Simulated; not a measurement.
# Ti2O4F6AgSb, PBEsol: a self-consistent calculation at fixed positions

Program: an electronic-structure code (development build), plane waves with its own PAW datasets. The cell is a stack of two films. It was generated, and needn't be a real material.

## Input

Lengths are in Å, energies in eV and positions fractional. Keys for the starting density, mixing and convergence are left out.

```yaml
crystal:
  lattice:
    - [5.000332, 0.035486, -0.209348]
    - [-0.004988, -5.415185, 0.045804]
    - [-0.321248, -0.064065, 7.62066]
  atoms:
    - { symbol: Ti, position: [0.998174, 0.865149, 0.04777] }
    - { symbol: Ti, position: [0.503588, 0.359774, 0.047256] }
    - { symbol: O, position: [0.316992, 0.37402, 0.253846] }
    - { symbol: O, position: [0.807182, 0.151714, 0.138867] }
    - { symbol: O, position: [0.706848, 0.645956, 0.137697] }
    - { symbol: O, position: [0.204587, 0.874696, 0.259274] }
    - { symbol: F, position: [0.648874, 0.515319, 0.466614] }
    - { symbol: F, position: [0.989174, 0.921164, 0.636197] }
    - { symbol: F, position: [0.686668, 0.277831, 0.806856] }
    - { symbol: F, position: [0.463463, 0.766795, 0.878499] }
    - { symbol: F, position: [0.116009, 0.398955, 0.627357] }
    - { symbol: F, position: [0.515929, 0.028722, 0.484015] }
    - { symbol: Ag, position: [0.318614, 0.718247, 0.549752] }
    - { symbol: Sb, position: [0.821907, 0.222073, 0.555954] }
kpoints:
  mp_grid: { grid: [4, 4, 3], shift: [0.5, 0.5, 0.5] }
magnetization:
  spin_polarized: false
scf:
  occupations: { method: gaussian, width: 0.0198 }
  lower_state_search: "off"
hamiltonian:
  pseudopotentials: { kind: paw }
  xc: pbesol
basis:
  ecutwfc: 420
```

## Result

- Free energy: -25918.9935 eV per cell, -1851.3567 eV per atom (its zero depends on the PAW datasets)
- Energy extrapolated to zero smearing: -25918.9927 eV per cell
- Valence electrons: 124
- k-points at the start of the run: 24
- Spin: not polarised

Electrons near each atom are the smooth valence density's integral over a sphere (radii in Å: Ti 1.40, O 0.95, F 0.96, Ag 1.40, Sb 1.40). The spheres may overlap, only waves up to 11 Å⁻¹ are summed, and the values aren't ionic charges.

| Atom | Electrons |
|---|---|
| Ti 1 | 11.12 |
| Ti 2 | 11.24 |
| O 3 | 5.42 |
| O 4 | 5.54 |
| O 5 | 5.51 |
| O 6 | 5.46 |
| F 7 | 6.73 |
| F 8 | 6.75 |
| F 9 | 6.69 |
| F 10 | 6.59 |
| F 11 | 6.82 |
| F 12 | 6.76 |
| Ag 13 | 18.14 |
| Sb 14 | 14.05 |

Long-wave Fourier components of the smooth valence density, as its integral over the cell times exp(-iG·r), in electrons:

| h k l | d, Å | Re | Im |
|---|---|---|---|
| 0 0 1 | 7.600 | -17.0 | 1.79 |
| 0 1 0 | 5.415 | -1.11 | 2.82 |
| 1 0 0 | 4.987 | -9.83 | 2.99 |
| 0 1 1 | 4.444 | 1.73 | -0.58 |
| 0 1 -1 | 4.376 | 0.33 | -1.40 |
| 1 0 -1 | 4.340 | 0.87 | 6.70 |
| 1 0 1 | 4.018 | -2.87 | 11.9 |
| 0 0 2 | 3.800 | 27.3 | -32.3 |
| 1 -1 0 | 3.681 | -9.79 | 2.42 |
| 1 1 0 | 3.655 | 41.5 | 1.47 |
| 1 -1 -1 | 3.412 | 37.6 | -1.82 |
| 1 1 -1 | 3.361 | -9.43 | 6.23 |
| 1 1 1 | 3.231 | 0.39 | 17.2 |
| 1 -1 1 | 3.222 | 11.3 | -31.9 |

This state isn't known to be the ground state.
